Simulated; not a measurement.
# Ga4Cl4Te4, PBE: a self-consistent calculation at fixed positions

Program: an electronic-structure code (development build), plane waves with its own PAW datasets. The cell matches entry 7221395 of the Crystallography Open Database, at 0.976 times its volume per atom.

## Input

Lengths are in Å, energies in eV and positions fractional. Keys for the starting density, mixing and convergence are left out.

```yaml
crystal:
  lattice:
    - [5.803788, 0.0, 0.0]
    - [0.0, 14.346821, 0.0]
    - [0.0, 0.0, 4.04837]
  atoms:
    - { symbol: Ga, position: [0.0208, 0.3135, 0.0] }
    - { symbol: Ga, position: [0.9792, 0.6865, 0.0] }
    - { symbol: Ga, position: [0.5208, 0.1865, 0.5] }
    - { symbol: Ga, position: [0.4792, 0.8135, 0.5] }
    - { symbol: Cl, position: [0.2636, 0.428, 0.0] }
    - { symbol: Cl, position: [0.7364, 0.572, 0.0] }
    - { symbol: Cl, position: [0.7636, 0.072, 0.5] }
    - { symbol: Cl, position: [0.2364, 0.928, 0.5] }
    - { symbol: Te, position: [0.245, 0.1563, 0.0] }
    - { symbol: Te, position: [0.755, 0.8437, 0.0] }
    - { symbol: Te, position: [0.745, 0.3437, 0.5] }
    - { symbol: Te, position: [0.255, 0.6563, 0.5] }
kpoints:
  mp_grid: { grid: [3, 2, 5], shift: [0.5, 0.5, 0.5] }
magnetization:
  spin_polarized: false
scf:
  occupations: { method: fermi_dirac }
  lower_state_search: "off"
hamiltonian:
  pseudopotentials: { kind: paw }
  xc: pbe
basis:
  ecutwfc: 420
```

## Result

- Free energy: -47378.2510 eV per cell, -3948.1876 eV per atom (its zero depends on the PAW datasets)
- Energy extrapolated to zero smearing: -47378.2510 eV per cell
- Valence electrons: 144
- k-points at the start of the run: 6
- Spin: not polarised

Electrons near each atom are the smooth valence density's integral over a sphere (radii in Å: Ga 1.40, Cl 1.28, Te 1.40). The spheres may overlap, only waves up to 11 Å⁻¹ are summed, and the values aren't ionic charges.

| Atom | Electrons |
|---|---|
| Ga 1 | 12.21 |
| Ga 2 | 12.21 |
| Ga 3 | 12.21 |
| Ga 4 | 12.21 |
| Cl 5 | 6.24 |
| Cl 6 | 6.24 |
| Cl 7 | 6.24 |
| Cl 8 | 6.24 |
| Te 9 | 14.18 |
| Te 10 | 14.18 |
| Te 11 | 14.18 |
| Te 12 | 14.18 |

Long-wave Fourier components of the smooth valence density, as its integral over the cell times exp(-iG·r), in electrons:

| h k l | d, Å | Re | Im |
|---|---|---|---|
| 0 2 0 | 7.173 | -39.7 | 0.00 |
| 1 1 0 | 5.380 | -14.7 | 0.00 |
| 1 -1 0 | 5.380 | -14.7 | 0.00 |
| 1 2 0 | 4.512 | -25.0 | 0.00 |
| 1 -2 0 | 4.512 | 25.0 | 0.00 |
| 0 1 1 | 3.896 | -7.30 | 0.00 |
| 0 1 -1 | 3.896 | -7.30 | 0.00 |
| 1 3 0 | 3.691 | 35.7 | 0.00 |
| 1 -3 0 | 3.691 | 35.7 | 0.00 |
| 0 4 0 | 3.587 | -35.3 | 0.00 |
| 1 0 1 | 3.320 | 37.7 | 0.00 |
| 1 0 -1 | 3.320 | 37.7 | 0.00 |
| 1 1 1 | 3.235 | -44.6 | 0.00 |
| 1 1 -1 | 3.235 | -44.6 | 0.00 |

This state isn't known to be the ground state.
